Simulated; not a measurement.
# Al2C2Mg, PBE: a self-consistent calculation at fixed positions

Program: an electronic-structure code (development build), plane waves with its own PAW datasets. The cell is strained, with displaced atoms. It was generated, and needn't be a real material.

## Input

Lengths are in Å, energies in eV and positions fractional. Keys for the starting density, mixing and convergence are left out.

```yaml
crystal:
  lattice:
    - [3.426763, 0.001767, -0.000747]
    - [-1.711851, 2.966518, 0.001586]
    - [-0.001287, 0.002413, 5.909271]
  atoms:
    - { symbol: Al, position: [0.305249, 0.666099, 0.37293] }
    - { symbol: Al, position: [0.649758, 0.291064, 0.607541] }
    - { symbol: C, position: [0.324567, 0.689781, 0.759879] }
    - { symbol: C, position: [0.666029, 0.346206, 0.260695] }
    - { symbol: Mg, position: [0.999684, 0.953686, 0.033189] }
kpoints:
  mp_grid: { grid: [6, 6, 3], shift: [0.5, 0.0, 0.5] }
magnetization:
  spin_polarized: false
scf:
  occupations: { method: fermi_dirac }
  lower_state_search: "off"
hamiltonian:
  pseudopotentials: { kind: paw }
  xc: pbe
basis:
  ecutwfc: 420
```

## Result

- Free energy: -3499.3443 eV per cell, -699.8689 eV per atom (its zero depends on the PAW datasets)
- Energy extrapolated to zero smearing: -3499.3434 eV per cell
- Valence electrons: 24
- k-points at the start of the run: 54
- Spin: not polarised

Electrons near each atom are the smooth valence density's integral over a sphere (radii in Å: Al 1.40, C 1.06, Mg 1.40). The spheres may overlap, only waves up to 11 Å⁻¹ are summed, and the values aren't ionic charges.

| Atom | Electrons |
|---|---|
| Al 1 | 2.92 |
| Al 2 | 2.87 |
| C 3 | 3.70 |
| C 4 | 3.92 |
| Mg 5 | 9.07 |

Long-wave Fourier components of the smooth valence density, as its integral over the cell times exp(-iG·r), in electrons:

| h k l | d, Å | Re | Im |
|---|---|---|---|
| 0 0 1 | 5.909 | 5.76 | -1.93 |
| 1 0 0 | 2.969 | 4.24 | -0.07 |
| 0 1 0 | 2.967 | 4.08 | 2.23 |
| 1 -1 0 | 2.966 | 3.43 | -2.48 |
| 0 0 2 | 2.955 | 1.67 | -2.25 |
| 1 0 1 | 2.653 | 10.2 | -1.51 |
| 1 0 -1 | 2.653 | 3.36 | 1.07 |
| 0 1 1 | 2.653 | 3.47 | 1.36 |
| 1 -1 -1 | 2.652 | 10.2 | 0.15 |
| 0 1 -1 | 2.651 | 9.47 | 2.95 |
| 1 -1 1 | 2.650 | 2.92 | -3.43 |
| 0 1 2 | 2.095 | 7.20 | -1.03 |
| 1 0 2 | 2.094 | 6.45 | -2.61 |
| 1 0 -2 | 2.094 | 6.76 | 2.58 |

This state isn't known to be the ground state.
